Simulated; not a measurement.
# Zn2Ni2, a composed functional: a self-consistent calculation at fixed positions

Program: an electronic-structure code (development build), plane waves with its own PAW datasets. The cell is a known structure type with other elements put in, then strained and with its atoms displaced. It was generated, and needn't be a real material.

## Input

Lengths are in Å, energies in eV and positions fractional. Keys for the starting density, mixing and convergence are left out.

```yaml
crystal:
  lattice:
    - [-0.002563, 2.878984, 2.867427]
    - [2.854027, -0.002757, 2.867621]
    - [2.854843, 2.879994, -0.003572]
  atoms:
    - { symbol: Zn, position: [0.984177, 0.057105, 0.99322] }
    - { symbol: Zn, position: [0.482432, 0.556542, 0.539295] }
    - { symbol: Ni, position: [0.220762, 0.247001, 0.320867] }
    - { symbol: Ni, position: [0.668499, 0.827997, 0.711745] }
kpoints:
  mp_grid: { grid: [5, 5, 5], shift: [0.5, 0.5, 0.5] }
magnetization:
  spin_polarized: false
scf:
  occupations: { method: fermi_dirac }
  lower_state_search: "off"
hamiltonian:
  pseudopotentials: { kind: paw }
  xc:
    exchange: { pbe: { weight: 1.0, kappa: 0.544, mu: 0.265 } }
    correlation: lda
basis:
  ecutwfc: 420
```

## Result

- Free energy: -18493.4731 eV per cell, -4623.3683 eV per atom (its zero depends on the PAW datasets)
- Energy extrapolated to zero smearing: -18493.4412 eV per cell
- Valence electrons: 60
- k-points at the start of the run: 63
- Spin: not polarised

Electrons near each atom are the smooth valence density's integral over a sphere (radii in Å: Zn 1.40, Ni 1.38). The spheres may overlap, only waves up to 11 Å⁻¹ are summed, and the values aren't ionic charges.

| Atom | Electrons |
|---|---|
| Zn 1 | 11.78 |
| Zn 2 | 11.87 |
| Ni 3 | 17.96 |
| Ni 4 | 18.06 |

Long-wave Fourier components of the smooth valence density, as its integral over the cell times exp(-iG·r), in electrons:

| h k l | d, Å | Re | Im |
|---|---|---|---|
| 0 0 1 | 3.314 | -9.37 | 3.56 |
| 0 1 0 | 3.313 | 7.04 | -1.72 |
| 1 0 0 | 3.313 | -4.41 | -1.70 |
| 1 1 1 | 3.309 | 8.05 | 2.37 |
| 1 0 1 | 2.881 | -6.33 | -5.68 |
| 1 1 0 | 2.869 | -10.5 | -7.17 |
| 0 1 1 | 2.856 | -10.5 | 1.58 |
| 0 1 -1 | 2.034 | 29.8 | -5.56 |
| 2 1 1 | 2.032 | 30.6 | 3.67 |
| 1 -1 0 | 2.029 | 27.8 | 16.5 |
| 1 1 2 | 2.027 | 28.6 | -7.08 |
| 1 0 -1 | 2.025 | 31.3 | 11.7 |
| 1 2 1 | 2.023 | 30.3 | -13.1 |
| 1 -1 1 | 1.736 | -11.9 | -4.44 |

This state isn't known to be the ground state.
